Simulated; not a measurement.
# F6B2Sc2, r2SCAN: a self-consistent calculation at fixed positions

Program: an electronic-structure code (development build), plane waves with its own PAW datasets. The cell is a known structure type with other elements put in, at an estimated volume. It was generated, and needn't be a real material.

## Input

Lengths are in Å, energies in eV and positions fractional. Keys for the starting density, mixing and convergence are left out.

```yaml
crystal:
  lattice:
    - [4.944049, 0.0, 0.0]
    - [-2.472024, 4.281673, 0.0]
    - [-2.472024, 1.427224, 5.29739]
  atoms:
    - { symbol: F, position: [0.96038, 0.75, 0.75] }
    - { symbol: F, position: [0.25, 0.46038, 0.75] }
    - { symbol: F, position: [0.53962, 0.03962, 0.75] }
    - { symbol: F, position: [0.03962, 0.25, 0.25] }
    - { symbol: F, position: [0.75, 0.53962, 0.25] }
    - { symbol: F, position: [0.46038, 0.96038, 0.25] }
    - { symbol: B, position: [0.25, 0.75, 0.75] }
    - { symbol: B, position: [0.75, 0.25, 0.25] }
    - { symbol: Sc, position: [0.0, 0.0, 0.0] }
    - { symbol: Sc, position: [0.5, 0.5, 0.5] }
kpoints:
  mp_grid: { grid: [4, 4, 4], shift: [0.0, 0.0, 0.0] }
magnetization:
  spin_polarized: false
scf:
  occupations: { method: fermi_dirac, width: 0.1245 }
  lower_state_search: "off"
hamiltonian:
  pseudopotentials: { kind: paw }
  xc: r2scan
basis:
  ecutwfc: 500
```

## Result

- Free energy: -9449.0040 eV per cell, -944.9004 eV per atom (its zero depends on the PAW datasets)
- Energy extrapolated to zero smearing: -9448.6989 eV per cell
- Valence electrons: 70
- k-points at the start of the run: 13
- Spin: not polarised

Electrons near each atom are the smooth valence density's integral over a sphere (radii in Å: F 0.96, B 1.15, Sc 1.40). The spheres may overlap, only waves up to 11 Å⁻¹ are summed, and the values aren't ionic charges.

| Atom | Electrons |
|---|---|
| F 1 | 6.87 |
| F 2 | 6.87 |
| F 3 | 6.87 |
| F 4 | 6.87 |
| F 5 | 6.87 |
| F 6 | 6.87 |
| B 7 | 4.73 |
| B 8 | 4.73 |
| Sc 9 | 9.72 |
| Sc 10 | 9.72 |

Long-wave Fourier components of the smooth valence density, as its integral over the cell times exp(-iG·r), in electrons:

| h k l | d, Å | Re | Im |
|---|---|---|---|
| 1 0 -1 | 3.769 | 5.58 | 0.00 |
| 1 -1 0 | 3.769 | 5.58 | 0.00 |
| 0 1 1 | 3.769 | 5.58 | 0.00 |
| 1 0 1 | 2.912 | 19.9 | 0.00 |
| 1 -1 -2 | 2.912 | 19.9 | 0.00 |
| 0 1 -1 | 2.912 | 19.9 | 0.00 |
| 0 0 2 | 2.649 | -19.9 | 0.00 |
| 2 -1 -1 | 2.472 | -0.56 | 0.00 |
| 1 1 0 | 2.472 | -0.56 | 0.00 |
| 1 -2 -1 | 2.472 | -0.56 | 0.00 |
| 2 -1 0 | 2.240 | 21.6 | 0.00 |
| 2 -1 -2 | 2.240 | -21.6 | 0.00 |
| 1 1 -1 | 2.240 | 21.6 | 0.00 |
| 1 -2 0 | 2.240 | -21.6 | 0.00 |

This state isn't known to be the ground state.
